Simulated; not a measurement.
# Si2Ir2Nd, PBE: a self-consistent calculation at fixed positions

Program: an electronic-structure code (development build), plane waves with its own PAW datasets. The cell matches entry 1539467 of the Crystallography Open Database, at 0.960 times its volume per atom.

## Input

Lengths are in Å, energies in eV and positions fractional. Keys for the starting density, mixing and convergence are left out.

```yaml
crystal:
  lattice:
    - [-2.01161601, 2.01161601, 4.98069809]
    - [2.01161601, -2.01161601, 4.98069809]
    - [2.01161601, 2.01161601, -4.98069809]
  atoms:
    - { symbol: Si, position: [0.375, 0.375, 0.0] }
    - { symbol: Si, position: [0.625, 0.625, 0.0] }
    - { symbol: Ir, position: [0.75, 0.25, 0.5] }
    - { symbol: Ir, position: [0.25, 0.75, 0.5] }
    - { symbol: Nd, position: [0.0, 0.0, 0.0] }
kpoints:
  mp_grid: { grid: [5, 5, 6], shift: [0.5, 0.5, 0.0] }
magnetization:
  spin_polarized: false
scf:
  occupations: { method: fermi_dirac }
  lower_state_search: "off"
hamiltonian:
  pseudopotentials: { kind: paw }
  xc: pbe
basis:
  ecutwfc: 420
```

## Result

- Free energy: -32476.8120 eV per cell, -6495.3624 eV per atom (its zero depends on the PAW datasets)
- Energy extrapolated to zero smearing: -32476.5390 eV per cell
- Valence electrons: 56
- k-points at the start of the run: 48
- Spin: not polarised

Electrons near each atom are the smooth valence density's integral over a sphere (radii in Å: Si 1.40, Ir 1.40, Nd 1.40). The spheres may overlap, only waves up to 11 Å⁻¹ are summed, and the values aren't ionic charges.

| Atom | Electrons |
|---|---|
| Si 1 | 4.19 |
| Si 2 | 4.19 |
| Ir 3 | 16.39 |
| Ir 4 | 16.39 |
| Nd 5 | 11.62 |

Long-wave Fourier components of the smooth valence density, as its integral over the cell times exp(-iG·r), in electrons:

| h k l | d, Å | Re | Im |
|---|---|---|---|
| 1 1 -1 | 4.981 | -17.4 | 0.00 |
| 0 1 0 | 3.731 | 5.81 | 0.00 |
| 0 1 -1 | 3.731 | 5.81 | 0.00 |
| 1 0 0 | 3.731 | 5.81 | 0.00 |
| 1 0 -1 | 3.731 | 5.81 | 0.00 |
| 0 0 1 | 2.845 | -11.0 | 0.00 |
| 1 -1 0 | 2.845 | -11.0 | 0.00 |
| 1 2 -2 | 2.561 | 6.07 | 0.00 |
| 1 2 -1 | 2.561 | 6.07 | 0.00 |
| 2 1 -2 | 2.561 | 6.07 | 0.00 |
| 2 1 -1 | 2.561 | 6.07 | 0.00 |
| 2 2 -2 | 2.490 | 19.7 | 0.00 |
| 0 2 -1 | 2.470 | 20.7 | 0.00 |
| 1 1 0 | 2.470 | 20.7 | 0.00 |

This state isn't known to be the ground state.
